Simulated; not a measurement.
# ZnWO6Sr2, PBE: a self-consistent calculation at fixed positions

Program: an electronic-structure code (development build), plane waves with its own PAW datasets. The cell is strained, with displaced atoms. It was generated, and needn't be a real material.

## Input

Lengths are in Å, energies in eV and positions fractional. Keys for the starting density, mixing and convergence are left out.

```yaml
crystal:
  lattice:
    - [-0.04273, 3.957693, 4.015466]
    - [4.020476, -0.091809, 4.064545]
    - [3.949836, 3.936131, -0.021169]
  atoms:
    - { symbol: Zn, position: [0.476207, 0.504675, 0.509434] }
    - { symbol: W, position: [0.966623, 0.014177, 0.003735] }
    - { symbol: O, position: [0.690426, 0.252939, 0.273913] }
    - { symbol: O, position: [0.25488, 0.735136, 0.254655] }
    - { symbol: O, position: [0.288767, 0.692761, 0.74194] }
    - { symbol: O, position: [0.728736, 0.284117, 0.706238] }
    - { symbol: O, position: [0.257964, 0.27946, 0.735904] }
    - { symbol: O, position: [0.691083, 0.73567, 0.271081] }
    - { symbol: Sr, position: [0.253371, 0.267148, 0.243663] }
    - { symbol: Sr, position: [0.742611, 0.74938, 0.752545] }
kpoints:
  mp_grid: { grid: [4, 4, 4], shift: [0.0, 0.0, 0.5] }
magnetization:
  spin_polarized: false
scf:
  occupations: { method: fermi_dirac }
  lower_state_search: "off"
hamiltonian:
  pseudopotentials: { kind: paw }
  xc: pbe
basis:
  ecutwfc: 420
```

## Result

- Free energy: -24198.8918 eV per cell, -2419.8892 eV per atom (its zero depends on the PAW datasets)
- Energy extrapolated to zero smearing: -24198.8732 eV per cell
- Valence electrons: 82
- k-points at the start of the run: 32
- Spin: not polarised

Electrons near each atom are the smooth valence density's integral over a sphere (radii in Å: Zn 1.40, W 1.40, O 0.95, Sr 1.40). The spheres may overlap, only waves up to 11 Å⁻¹ are summed, and the values aren't ionic charges.

| Atom | Electrons |
|---|---|
| Zn 1 | 13.99 |
| W 2 | 12.05 |
| O 3 | 5.66 |
| O 4 | 5.63 |
| O 5 | 5.71 |
| O 6 | 5.66 |
| O 7 | 5.65 |
| O 8 | 5.64 |
| Sr 9 | 8.04 |
| Sr 10 | 8.00 |

Long-wave Fourier components of the smooth valence density, as its integral over the cell times exp(-iG·r), in electrons:

| h k l | d, Å | Re | Im |
|---|---|---|---|
| 0 1 0 | 4.719 | -5.80 | -0.67 |
| 1 0 0 | 4.644 | -6.84 | -0.12 |
| 0 0 1 | 4.609 | -3.37 | 0.28 |
| 1 1 1 | 4.577 | -2.26 | 0.12 |
| 1 1 0 | 4.050 | 17.0 | 3.99 |
| 0 1 1 | 4.005 | 17.1 | -2.65 |
| 1 0 1 | 3.991 | 16.6 | 2.09 |
| 1 -1 0 | 2.868 | 15.6 | 5.70 |
| 0 1 -1 | 2.868 | 15.4 | 2.90 |
| 1 2 1 | 2.857 | 16.0 | -3.30 |
| 1 0 -1 | 2.839 | 15.6 | 0.21 |
| 2 1 1 | 2.818 | 14.7 | 2.26 |
| 1 1 2 | 2.788 | 14.9 | -2.17 |
| 1 2 0 | 2.459 | 0.47 | -0.44 |

This state isn't known to be the ground state.
